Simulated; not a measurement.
# BiKAs6Cs2, a composed functional: a self-consistent calculation at fixed positions

Program: an electronic-structure code (development build), plane waves with its own PAW datasets. The cell is a known structure type with other elements put in, at an estimated volume. It was generated, and needn't be a real material.

## Input

Lengths are in Å, energies in eV and positions fractional. Keys for the starting density, mixing and convergence are left out.

```yaml
crystal:
  lattice:
    - [0.0, 5.260504, 5.260504]
    - [5.260504, 0.0, 5.260504]
    - [5.260504, 5.260504, 0.0]
  atoms:
    - { symbol: Bi, position: [0.0, 0.0, 0.0] }
    - { symbol: K, position: [0.5, 0.5, 0.5] }
    - { symbol: As, position: [0.765, 0.235, 0.235] }
    - { symbol: As, position: [0.235, 0.765, 0.235] }
    - { symbol: As, position: [0.235, 0.765, 0.765] }
    - { symbol: As, position: [0.765, 0.235, 0.765] }
    - { symbol: As, position: [0.235, 0.235, 0.765] }
    - { symbol: As, position: [0.765, 0.765, 0.235] }
    - { symbol: Cs, position: [0.25, 0.25, 0.25] }
    - { symbol: Cs, position: [0.75, 0.75, 0.75] }
kpoints:
  mp_grid: { grid: [3, 3, 3], shift: [0.0, 0.0, 0.0] }
magnetization:
  spin_polarized: false
scf:
  occupations: { method: fermi_dirac }
  lower_state_search: "off"
hamiltonian:
  pseudopotentials: { kind: paw }
  xc:
    exchange: { pbe: { weight: 1.0, kappa: 0.993, mu: 0.2549 } }
    correlation: lyp
basis:
  ecutwfc: 420
```

## Result

- Free energy: -54654.7019 eV per cell, -5465.4702 eV per atom (its zero depends on the PAW datasets)
- Energy extrapolated to zero smearing: -54654.5069 eV per cell
- Valence electrons: 132
- k-points at the start of the run: 4
- Spin: not polarised

Electrons near each atom are the smooth valence density's integral over a sphere (radii in Å: Bi 1.40, K 1.40, As 1.40, Cs 1.40). The spheres may overlap, only waves up to 11 Å⁻¹ are summed, and the values aren't ionic charges.

| Atom | Electrons |
|---|---|
| Bi 1 | 13.47 |
| K 2 | 8.11 |
| As 3 | 13.97 |
| As 4 | 13.97 |
| As 5 | 13.97 |
| As 6 | 13.97 |
| As 7 | 13.97 |
| As 8 | 13.97 |
| Cs 9 | 6.75 |
| Cs 10 | 6.75 |

Long-wave Fourier components of the smooth valence density, as its integral over the cell times exp(-iG·r), in electrons:

| h k l | d, Å | Re | Im |
|---|---|---|---|
| 0 0 1 | 6.074 | 12.5 | 0.00 |
| 0 1 0 | 6.074 | 12.5 | 0.00 |
| 1 0 0 | 6.074 | 12.5 | 0.00 |
| 1 1 1 | 6.074 | 12.5 | 0.00 |
| 0 1 1 | 5.261 | 33.1 | 0.00 |
| 1 0 1 | 5.261 | 33.1 | 0.00 |
| 1 1 0 | 5.261 | 33.1 | 0.00 |
| 0 1 -1 | 3.720 | 2.06 | 0.00 |
| 1 0 -1 | 3.720 | 2.06 | 0.00 |
| 1 1 2 | 3.720 | 2.06 | 0.00 |
| 1 2 1 | 3.720 | 2.06 | 0.00 |
| 1 -1 0 | 3.720 | 2.06 | 0.00 |
| 2 1 1 | 3.720 | 2.06 | 0.00 |
| 0 1 2 | 3.172 | 1.16 | 0.00 |

This state isn't known to be the ground state.
